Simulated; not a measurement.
# Cr4O8H4, PBE +U: a self-consistent calculation at fixed positions

Program: an electronic-structure code (development build), plane waves with its own PAW datasets. The cell matches entry 9012128 of the Crystallography Open Database, at 1.045 times its volume per atom.

## Input

Lengths are in Å, energies in eV and positions fractional. Keys for the starting density, mixing and convergence are left out.

```yaml
crystal:
  lattice:
    - [4.94545642, 4.39641232, 0.0]
    - [4.94545642, -4.39641232, 0.0]
    - [0.0, 0.0, 3.00705672]
  atoms:
    - { symbol: Cr, position: [0.1192, 0.8808, 0.0] }
    - { symbol: Cr, position: [0.6192, 0.3808, 0.0] }
    - { symbol: Cr, position: [0.1308, 0.3692, 0.5] }
    - { symbol: Cr, position: [0.6308, 0.8692, 0.5] }
    - { symbol: O, position: [0.40105, 0.91945, 0.0] }
    - { symbol: O, position: [0.90105, 0.41945, 0.0] }
    - { symbol: O, position: [0.16945, 0.65105, 0.5] }
    - { symbol: O, position: [0.66945, 0.15105, 0.5] }
    - { symbol: O, position: [0.3066, 0.3141, 0.0] }
    - { symbol: O, position: [0.8066, 0.8141, 0.0] }
    - { symbol: O, position: [0.0641, 0.0566, 0.5] }
    - { symbol: O, position: [0.5641, 0.5566, 0.5] }
    - { symbol: H, position: [0.35685, 0.15245, 0.0] }
    - { symbol: H, position: [0.85685, 0.65245, 0.0] }
    - { symbol: H, position: [0.40245, 0.60685, 0.5] }
    - { symbol: H, position: [0.90245, 0.10685, 0.5] }
kpoints:
  mp_grid: { grid: [3, 3, 6], shift: [0.0, 0.0, 0.0] }
magnetization:
  spin_polarized: true
scf:
  occupations: { method: methfessel_paxton, width: 0.0113 }
hamiltonian:
  pseudopotentials: { kind: paw }
  xc: pbe
  hubbard:
    projectors: all-electron-ortho-atomic
    sites:
      - { species: Cr, l: d, u_eff: 2.85 }
      - { species: O, l: p, u_eff: 5.13 }
basis:
  ecutwfc: 420
```

## Result

- Free energy: -18095.8540 eV per cell, -1130.9909 eV per atom (its zero depends on the PAW datasets)
- Energy extrapolated to zero smearing: -18095.8540 eV per cell
- Valence electrons: 108
- k-points at the start of the run: 16
- Spin: collinear
- Total spin moment of the cell: about -12.0 μB

Electrons near each atom are the smooth valence density's integral over a sphere (radii in Å: Cr 1.40, O 0.95, H 0.66). The spheres may overlap, only waves up to 11 Å⁻¹ are summed, and the values aren't ionic charges. The spin moments are the program's own, from other spheres that don't overlap.

| Atom | Electrons | Spin moment, μB |
|---|---|---|
| Cr 1 | 13.85 | -2.44 |
| Cr 2 | 13.85 | -2.44 |
| Cr 3 | 13.85 | -2.44 |
| Cr 4 | 13.85 | -2.44 |
| O 5 | 5.78 | 0.04 |
| O 6 | 5.78 | 0.04 |
| O 7 | 5.78 | 0.04 |
| O 8 | 5.78 | 0.04 |
| O 9 | 5.97 | 0.02 |
| O 10 | 5.97 | 0.02 |
| O 11 | 5.97 | 0.02 |
| O 12 | 5.97 | 0.02 |
| H 13 | 0.82 | -0.01 |
| H 14 | 0.82 | -0.01 |
| H 15 | 0.82 | -0.01 |
| H 16 | 0.82 | -0.01 |

Long-wave Fourier components of the smooth valence density, as the integral over the cell of the density times exp(-iG·r), in electrons:

| h k l | d, Å | Re | Im |
|---|---|---|---|
| 1 -1 0 | 4.396 | 3.77 | 0.00 |
| 0 2 0 | 3.286 | 2.52 | 36.3 |
| 2 0 0 | 3.286 | -2.52 | -36.3 |
| 1 1 1 | 2.569 | 12.7 | -3.46 |
| 1 1 -1 | 2.569 | 12.7 | -3.46 |
| 1 -1 1 | 2.482 | 0.00 | -34.7 |
| 1 -1 -1 | 2.482 | 0.00 | -34.7 |
| 2 2 0 | 2.473 | 24.6 | -3.74 |
| 0 2 1 | 2.218 | -2.56 | 22.2 |
| 0 2 -1 | 2.218 | -2.56 | 22.2 |
| 2 0 1 | 2.218 | -2.56 | 22.2 |
| 2 0 -1 | 2.218 | -2.56 | 22.2 |
| 2 -2 0 | 2.198 | -2.49 | 0.00 |
| 1 3 0 | 2.155 | 11.8 | -24.0 |

This state isn't known to be the ground state.
